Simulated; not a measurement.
# Tm4H8, r2SCAN: a self-consistent calculation at fixed positions

Program: an electronic-structure code (development build), plane waves with its own PAW datasets. The cell is strained, with displaced atoms. It was generated, and needn't be a real material.

## Input

Lengths are in Å, energies in eV and positions fractional. Keys for the starting density, mixing and convergence are left out.

```yaml
crystal:
  lattice:
    - [-2.62645, 0.033161, 2.652629]
    - [2.463904, -5.259108, 2.423762]
    - [2.44048, 5.302004, 2.53298]
  atoms:
    - { symbol: Tm, position: [0.991709, 0.001453, 0.004582] }
    - { symbol: Tm, position: [0.00337, 0.500761, 0.500161] }
    - { symbol: Tm, position: [0.492941, 0.99913, 0.498694] }
    - { symbol: Tm, position: [0.490692, 0.511561, 0.999893] }
    - { symbol: H, position: [0.997473, 0.122061, 0.373987] }
    - { symbol: H, position: [0.988211, 0.617628, 0.870898] }
    - { symbol: H, position: [0.510141, 0.131851, 0.8752] }
    - { symbol: H, position: [0.496399, 0.629247, 0.380372] }
    - { symbol: H, position: [0.986753, 0.369708, 0.12361] }
    - { symbol: H, position: [0.004028, 0.874962, 0.626035] }
    - { symbol: H, position: [0.50363, 0.373266, 0.627026] }
    - { symbol: H, position: [0.505212, 0.879896, 0.125486] }
kpoints:
  mp_grid: { grid: [5, 3, 3], shift: [0.0, 0.5, 0.5] }
magnetization:
  spin_polarized: false
scf:
  occupations: { method: fermi_dirac }
  lower_state_search: standard
hamiltonian:
  pseudopotentials: { kind: paw }
  xc: r2scan
basis:
  ecutwfc: 500
```

## Result

- Free energy: -51823.9570 eV per cell, -4318.6631 eV per atom (its zero depends on the PAW datasets)
- Energy extrapolated to zero smearing: -51823.3650 eV per cell
- Valence electrons: 100
- k-points at the start of the run: 23
- Spin: not polarised

Electrons near each atom are the smooth valence density's integral over a sphere (radii in Å: Tm 1.40, H 0.66). The spheres may overlap, only waves up to 11 Å⁻¹ are summed, and the values aren't ionic charges.

| Atom | Electrons |
|---|---|
| Tm 1 | 20.92 |
| Tm 2 | 20.92 |
| Tm 3 | 20.92 |
| Tm 4 | 20.92 |
| H 5 | 0.71 |
| H 6 | 0.71 |
| H 7 | 0.70 |
| H 8 | 0.71 |
| H 9 | 0.70 |
| H 10 | 0.70 |
| H 11 | 0.71 |
| H 12 | 0.71 |

Long-wave Fourier components of the smooth valence density, as its integral over the cell times exp(-iG·r), in electrons:

| h k l | d, Å | Re | Im |
|---|---|---|---|
| 0 0 1 | 5.850 | -0.03 | -0.67 |
| 0 1 0 | 5.787 | 0.08 | 1.42 |
| 0 1 -1 | 5.280 | 0.02 | 1.81 |
| 1 0 0 | 3.732 | 0.02 | -1.05 |
| 0 1 1 | 3.486 | 0.04 | 0.01 |
| 1 0 1 | 3.173 | 0.00 | 0.77 |
| 0 1 -2 | 3.157 | 0.02 | 1.92 |
| 1 -1 0 | 3.138 | -0.24 | 2.71 |
| 1 1 0 | 3.135 | 0.08 | 0.04 |
| 0 2 -1 | 3.127 | -0.16 | -2.05 |
| 1 0 -1 | 3.121 | -0.01 | 1.45 |
| 1 -1 1 | 3.073 | 64.0 | 3.09 |
| 1 1 -1 | 3.023 | 63.4 | 1.16 |
| 0 0 2 | 2.925 | 62.2 | -0.65 |

This state isn't known to be the ground state.
